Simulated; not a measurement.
# Sr2PTaO6, r2SCAN: a self-consistent calculation at fixed positions

Program: an electronic-structure code (development build), plane waves with its own PAW datasets. The cell is a known structure type with other elements put in, at an estimated volume. It was generated, and needn't be a real material.

## Input

Lengths are in Å, energies in eV and positions fractional. Keys for the starting density, mixing and convergence are left out.

```yaml
crystal:
  lattice:
    - [0.0, 5.54794, 0.0]
    - [5.54794, 0.0, 0.0]
    - [2.77397, 2.77397, -3.928008]
  atoms:
    - { symbol: Sr, position: [0.75, 0.25, 0.5] }
    - { symbol: Sr, position: [0.25, 0.75, 0.5] }
    - { symbol: P, position: [0.0, 0.0, 0.0] }
    - { symbol: Ta, position: [0.5, 0.5, 0.0] }
    - { symbol: O, position: [0.2499, 0.2499, 0.5002] }
    - { symbol: O, position: [0.7501, 0.7501, 0.4998] }
    - { symbol: O, position: [0.2327, 0.2671, 0.0] }
    - { symbol: O, position: [0.2671, 0.7673, 0.0] }
    - { symbol: O, position: [0.7673, 0.7329, 0.0] }
    - { symbol: O, position: [0.7329, 0.2327, 0.0] }
kpoints:
  mp_grid: { grid: [4, 4, 5], shift: [0.0, 0.0, 0.5] }
magnetization:
  spin_polarized: false
scf:
  occupations: { method: fermi_dirac }
  lower_state_search: "off"
hamiltonian:
  pseudopotentials: { kind: paw }
  xc: r2scan
basis:
  ecutwfc: 500
```

## Result

- Free energy: -21235.1687 eV per cell, -2123.5169 eV per atom (its zero depends on the PAW datasets)
- Energy extrapolated to zero smearing: -21235.1635 eV per cell
- Valence electrons: 74
- k-points at the start of the run: 42
- Spin: not polarised

Electrons near each atom are the smooth valence density's integral over a sphere (radii in Å: Sr 1.40, P 1.39, Ta 1.40, O 0.95). The spheres may overlap, only waves up to 11 Å⁻¹ are summed, and the values aren't ionic charges.

| Atom | Electrons |
|---|---|
| Sr 1 | 8.05 |
| Sr 2 | 8.05 |
| P 3 | 5.25 |
| Ta 4 | 12.14 |
| O 5 | 5.81 |
| O 6 | 5.81 |
| O 7 | 5.81 |
| O 8 | 5.81 |
| O 9 | 5.81 |
| O 10 | 5.81 |

Long-wave Fourier components of the smooth valence density, as its integral over the cell times exp(-iG·r), in electrons:

| h k l | d, Å | Re | Im |
|---|---|---|---|
| 0 1 0 | 4.532 | -6.15 | 0.00 |
| 0 1 1 | 4.532 | -6.15 | 0.00 |
| 1 0 0 | 4.532 | -6.15 | 0.00 |
| 1 0 1 | 4.532 | -6.15 | 0.00 |
| 0 0 1 | 3.928 | 9.03 | 0.00 |
| 1 1 1 | 3.923 | 8.76 | 0.00 |
| 1 -1 0 | 3.923 | 8.76 | 0.00 |
| 1 1 0 | 2.776 | 6.76 | 0.00 |
| 1 1 2 | 2.776 | 6.76 | 0.00 |
| 1 -1 1 | 2.776 | 6.76 | 0.00 |
| 1 -1 -1 | 2.776 | 6.76 | 0.00 |
| 0 2 1 | 2.774 | 7.37 | 0.00 |
| 2 0 1 | 2.774 | 7.37 | 0.00 |
| 0 1 2 | 2.368 | -3.88 | 0.00 |

This state isn't known to be the ground state.
